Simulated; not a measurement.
# F8Ba2Cu2, r2SCAN: a self-consistent calculation at fixed positions

Program: an electronic-structure code (development build), plane waves with its own PAW datasets. The cell matches entry 1534092 of the Crystallography Open Database, at 0.982 times its volume per atom.

## Input

Lengths are in Å, energies in eV and positions fractional. Keys for the starting density, mixing and convergence are left out.

```yaml
crystal:
  lattice:
    - [2.22458245, 6.94411663, 0.0]
    - [2.22458245, -6.94411663, 0.0]
    - [0.0, 0.0, -5.51771993]
  atoms:
    - { symbol: F, position: [0.9321, 0.0679, 0.965] }
    - { symbol: F, position: [0.0679, 0.9321, 0.465] }
    - { symbol: F, position: [0.4812, 0.5188, 0.6635] }
    - { symbol: F, position: [0.5188, 0.4812, 0.1635] }
    - { symbol: F, position: [0.302, 0.698, 0.7573] }
    - { symbol: F, position: [0.698, 0.302, 0.2573] }
    - { symbol: F, position: [0.3291, 0.6709, 0.245] }
    - { symbol: F, position: [0.6709, 0.3291, 0.745] }
    - { symbol: Ba, position: [0.137, 0.863, 0.0] }
    - { symbol: Ba, position: [0.863, 0.137, 0.5] }
    - { symbol: Cu, position: [0.4074, 0.5926, 0.9761] }
    - { symbol: Cu, position: [0.5926, 0.4074, 0.4761] }
kpoints:
  mp_grid: { grid: [4, 4, 3], shift: [0.5, 0.5, 0.5] }
magnetization:
  spin_polarized: false
scf:
  occupations: { method: fermi_dirac }
  lower_state_search: "off"
hamiltonian:
  pseudopotentials: { kind: paw }
  xc: r2scan
basis:
  ecutwfc: 500
```

## Result

- Free energy: -31681.8220 eV per cell, -2640.1518 eV per atom (its zero depends on the PAW datasets)
- Energy extrapolated to zero smearing: -31681.7555 eV per cell
- Valence electrons: 114
- k-points at the start of the run: 12
- Spin: not polarised

Electrons near each atom are the smooth valence density's integral over a sphere (radii in Å: F 0.96, Ba 1.40, Cu 1.40). The spheres may overlap, only waves up to 11 Å⁻¹ are summed, and the values aren't ionic charges.

| Atom | Electrons |
|---|---|
| F 1 | 6.72 |
| F 2 | 6.72 |
| F 3 | 6.75 |
| F 4 | 6.75 |
| F 5 | 6.75 |
| F 6 | 6.75 |
| F 7 | 6.77 |
| F 8 | 6.77 |
| Ba 9 | 7.32 |
| Ba 10 | 7.32 |
| Cu 11 | 19.17 |
| Cu 12 | 19.17 |

Long-wave Fourier components of the smooth valence density, as its integral over the cell times exp(-iG·r), in electrons:

| h k l | d, Å | Re | Im |
|---|---|---|---|
| 1 -1 0 | 6.944 | 15.6 | 0.00 |
| 1 -1 1 | 4.320 | -6.17 | 26.9 |
| 1 -1 -1 | 4.320 | 6.17 | 26.9 |
| 1 0 0 | 4.237 | -30.8 | 0.00 |
| 0 1 0 | 4.237 | -30.8 | 0.00 |
| 2 -2 0 | 3.472 | -22.1 | 0.00 |
| 1 0 1 | 3.361 | 3.37 | -18.0 |
| 1 0 -1 | 3.361 | -3.37 | -18.0 |
| 0 1 1 | 3.361 | -3.37 | 18.0 |
| 0 1 -1 | 3.361 | 3.37 | 18.0 |
| 2 -1 0 | 3.208 | 12.2 | 0.00 |
| 1 -2 0 | 3.208 | 12.2 | 0.00 |
| 2 -2 1 | 2.939 | -9.20 | 29.8 |
| 2 -2 -1 | 2.939 | 9.20 | 29.8 |

This state isn't known to be the ground state.
